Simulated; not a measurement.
# Ti3Ag, a composed functional: a self-consistent calculation at fixed positions

Program: an electronic-structure code (development build), plane waves with its own PAW datasets. The cell is a crystal's, with a point defect. It was generated, and needn't be a real material.

## Input

Lengths are in Å, energies in eV and positions fractional. Keys for the starting density, mixing and convergence are left out.

```yaml
crystal:
  lattice:
    - [4.180921, -0.012556, 0.010975]
    - [-0.012556, 4.202556, -0.012092]
    - [0.010354, -0.011407, 3.936304]
  atoms:
    - { symbol: Ti, position: [0.876185, 0.50093, 0.521036] }
    - { symbol: Ti, position: [0.498895, 0.961621, 0.499253] }
    - { symbol: Ti, position: [0.896549, 0.961801, 0.99905] }
    - { symbol: Ag, position: [0.496841, 0.57191, 0.024998] }
kpoints:
  mp_grid: { grid: [4, 4, 5], shift: [0.0, 0.0, 0.0] }
magnetization:
  spin_polarized: false
scf:
  occupations: { method: fermi_dirac }
  lower_state_search: "off"
hamiltonian:
  pseudopotentials: { kind: paw }
  xc: { exchange: r2scan, correlation: pbesol }
basis:
  ecutwfc: 500
```

## Result

- Free energy: -15133.0575 eV per cell, -3783.2644 eV per atom (its zero depends on the PAW datasets)
- Energy extrapolated to zero smearing: -15132.9666 eV per cell
- Valence electrons: 55
- k-points at the start of the run: 42
- Spin: not polarised

Electrons near each atom are the smooth valence density's integral over a sphere (radii in Å: Ti 1.40, Ag 1.40). The spheres may overlap, only waves up to 11 Å⁻¹ are summed, and the values aren't ionic charges.

| Atom | Electrons |
|---|---|
| Ti 1 | 11.04 |
| Ti 2 | 11.12 |
| Ti 3 | 11.12 |
| Ag 4 | 18.60 |

Long-wave Fourier components of the smooth valence density, as its integral over the cell times exp(-iG·r), in electrons:

| h k l | d, Å | Re | Im |
|---|---|---|---|
| 0 1 0 | 4.202 | -5.11 | 11.1 |
| 1 0 0 | 4.181 | -10.7 | 11.6 |
| 0 0 1 | 3.936 | 5.89 | -1.13 |
| 1 -1 0 | 2.973 | 5.72 | 5.24 |
| 1 1 0 | 2.955 | 3.76 | -6.30 |
| 0 1 -1 | 2.881 | -4.79 | 4.38 |
| 1 0 1 | 2.873 | -5.17 | 1.74 |
| 0 1 1 | 2.865 | -3.12 | 6.00 |
| 1 0 -1 | 2.858 | -3.71 | -3.51 |
| 1 -1 1 | 2.381 | 25.4 | 7.73 |
| 1 1 -1 | 2.364 | 22.7 | 7.70 |
| 1 -1 -1 | 2.363 | 22.7 | 11.4 |
| 1 1 1 | 2.363 | 22.4 | 3.81 |
| 0 2 0 | 2.101 | 19.6 | -2.18 |

This state isn't known to be the ground state.
